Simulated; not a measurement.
# LaSi2Pd2, PBE: a self-consistent calculation at fixed positions

Program: an electronic-structure code (development build), plane waves with its own PAW datasets. The cell is a known structure type with other elements put in, at an estimated volume. It was generated, and needn't be a real material.

## Input

Lengths are in Å, energies in eV and positions fractional. Keys for the starting density, mixing and convergence are left out.

```yaml
crystal:
  lattice:
    - [0.0, 4.153096, 0.0]
    - [4.153096, 0.0, 0.0]
    - [2.076548, 2.076548, -5.360262]
  atoms:
    - { symbol: La, position: [0.0, 0.0, 0.0] }
    - { symbol: Si, position: [0.38, 0.38, 0.24] }
    - { symbol: Si, position: [0.62, 0.62, 0.76] }
    - { symbol: Pd, position: [0.75, 0.25, 0.5] }
    - { symbol: Pd, position: [0.25, 0.75, 0.5] }
kpoints:
  mp_grid: { grid: [5, 5, 4], shift: [0.5, 0.5, 0.0] }
magnetization:
  spin_polarized: false
scf:
  occupations: { method: gaussian, width: 0.0126 }
  lower_state_search: "off"
hamiltonian:
  pseudopotentials: { kind: paw }
  xc: pbe
basis:
  ecutwfc: 420
```

## Result

- Free energy: -21471.9016 eV per cell, -4294.3803 eV per atom (its zero depends on the PAW datasets)
- Energy extrapolated to zero smearing: -21471.9013 eV per cell
- Valence electrons: 55
- k-points at the start of the run: 33
- Spin: not polarised

Electrons near each atom are the smooth valence density's integral over a sphere (radii in Å: La 1.40, Si 1.40, Pd 1.40). The spheres may overlap, only waves up to 11 Å⁻¹ are summed, and the values aren't ionic charges.

| Atom | Electrons |
|---|---|
| La 1 | 8.24 |
| Si 2 | 3.51 |
| Si 3 | 3.51 |
| Pd 4 | 17.46 |
| Pd 5 | 17.46 |

Long-wave Fourier components of the smooth valence density, as its integral over the cell times exp(-iG·r), in electrons:

| h k l | d, Å | Re | Im |
|---|---|---|---|
| 0 0 1 | 5.360 | -23.0 | 0.00 |
| 0 1 0 | 3.873 | 3.01 | 0.00 |
| 0 1 1 | 3.873 | 3.01 | 0.00 |
| 1 0 0 | 3.873 | 3.01 | 0.00 |
| 1 0 1 | 3.873 | 3.01 | 0.00 |
| 1 1 1 | 2.937 | -17.1 | 0.00 |
| 1 -1 0 | 2.937 | -17.1 | 0.00 |
| 0 1 2 | 2.709 | 4.21 | 0.00 |
| 0 1 -1 | 2.709 | 4.22 | 0.00 |
| 1 0 2 | 2.709 | 4.21 | 0.00 |
| 1 0 -1 | 2.709 | 4.22 | 0.00 |
| 0 0 2 | 2.680 | 22.8 | 0.00 |
| 1 1 0 | 2.575 | 23.3 | 0.00 |
| 1 1 2 | 2.575 | 23.3 | 0.00 |

This state isn't known to be the ground state.
